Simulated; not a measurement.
# Cl2B6Zn4, r2SCAN: a self-consistent calculation at fixed positions

Program: an electronic-structure code (development build), plane waves with its own PAW datasets. The cell is a slab in vacuum. It was generated, and needn't be a real material.

## Input

Lengths are in Å, energies in eV and positions fractional. Keys for the starting density, mixing and convergence are left out.

```yaml
crystal:
  lattice:
    - [3.388985, 0.0, 0.0]
    - [-0.71336, 13.601823, 0.0]
    - [0.0, 0.0, 18.97627579]
  atoms:
    - { symbol: Cl, position: [0.237445, 0.505453, 0.50541061] }
    - { symbol: Cl, position: [0.224956, 0.000899, 0.48962686] }
    - { symbol: B, position: [0.974039, 0.2515, 0.47054486] }
    - { symbol: B, position: [0.989349, 0.750744, 0.52735332] }
    - { symbol: B, position: [0.279081, 0.2552, 0.55186045] }
    - { symbol: B, position: [0.453303, 0.752239, 0.5317094] }
    - { symbol: B, position: [0.494145, 0.253952, 0.47600695] }
    - { symbol: B, position: [0.25398, 0.741719, 0.44890835] }
    - { symbol: Zn, position: [0.714872, 0.373757, 0.55207228] }
    - { symbol: Zn, position: [0.763514, 0.869691, 0.45300442] }
    - { symbol: Zn, position: [0.741408, 0.130844, 0.54962269] }
    - { symbol: Zn, position: [0.747656, 0.624381, 0.44792772] }
kpoints:
  mp_grid: { grid: [5, 2, 1], shift: [0.5, 0.0, 0.0] }
magnetization:
  spin_polarized: false
scf:
  occupations: { method: fermi_dirac }
  lower_state_search: "off"
hamiltonian:
  pseudopotentials: { kind: paw }
  xc: r2scan
efield:
  axis: 3
  dipole_correction: true
  amplitude: 0.099
basis:
  ecutwfc: 500
```

## Result

- Free energy: -16400.8531 eV per cell, -1366.7378 eV per atom (its zero depends on the PAW datasets)
- Energy extrapolated to zero smearing: -16400.7508 eV per cell
- Valence electrons: 80
- k-points at the start of the run: 6
- Spin: not polarised

Electrons near each atom are the smooth valence density's integral over a sphere (radii in Å: Cl 1.28, B 1.15, Zn 1.40). The spheres may overlap, only waves up to 11 Å⁻¹ are summed, and the values aren't ionic charges.

| Atom | Electrons |
|---|---|
| Cl 1 | 6.23 |
| Cl 2 | 6.22 |
| B 3 | 3.00 |
| B 4 | 3.15 |
| B 5 | 2.94 |
| B 6 | 3.11 |
| B 7 | 3.29 |
| B 8 | 2.90 |
| Zn 9 | 11.12 |
| Zn 10 | 11.09 |
| Zn 11 | 11.02 |
| Zn 12 | 11.06 |

Long-wave Fourier components of the smooth valence density, as its integral over the cell times exp(-iG·r), in electrons:

| h k l | d, Å | Re | Im |
|---|---|---|---|
| 0 0 1 | 18.976 | -75.9 | 0.07 |
| 0 1 0 | 13.602 | -0.85 | 0.08 |
| 0 1 1 | 11.055 | 10.8 | -0.57 |
| 0 1 -1 | 11.055 | -9.40 | 0.36 |
| 0 0 2 | 9.488 | 64.6 | -0.08 |
| 0 1 2 | 7.782 | -18.7 | 1.11 |
| 0 1 -2 | 7.782 | 18.2 | -0.73 |
| 0 2 0 | 6.801 | -5.28 | -0.34 |
| 0 2 1 | 6.402 | 3.93 | -0.13 |
| 0 2 -1 | 6.402 | 5.26 | 0.67 |
| 0 0 3 | 6.325 | -48.5 | 0.00 |
| 0 1 3 | 5.736 | 23.5 | -1.63 |
| 0 1 -3 | 5.736 | -24.1 | 1.04 |
| 0 2 2 | 5.528 | -1.64 | 0.66 |

This state isn't known to be the ground state.
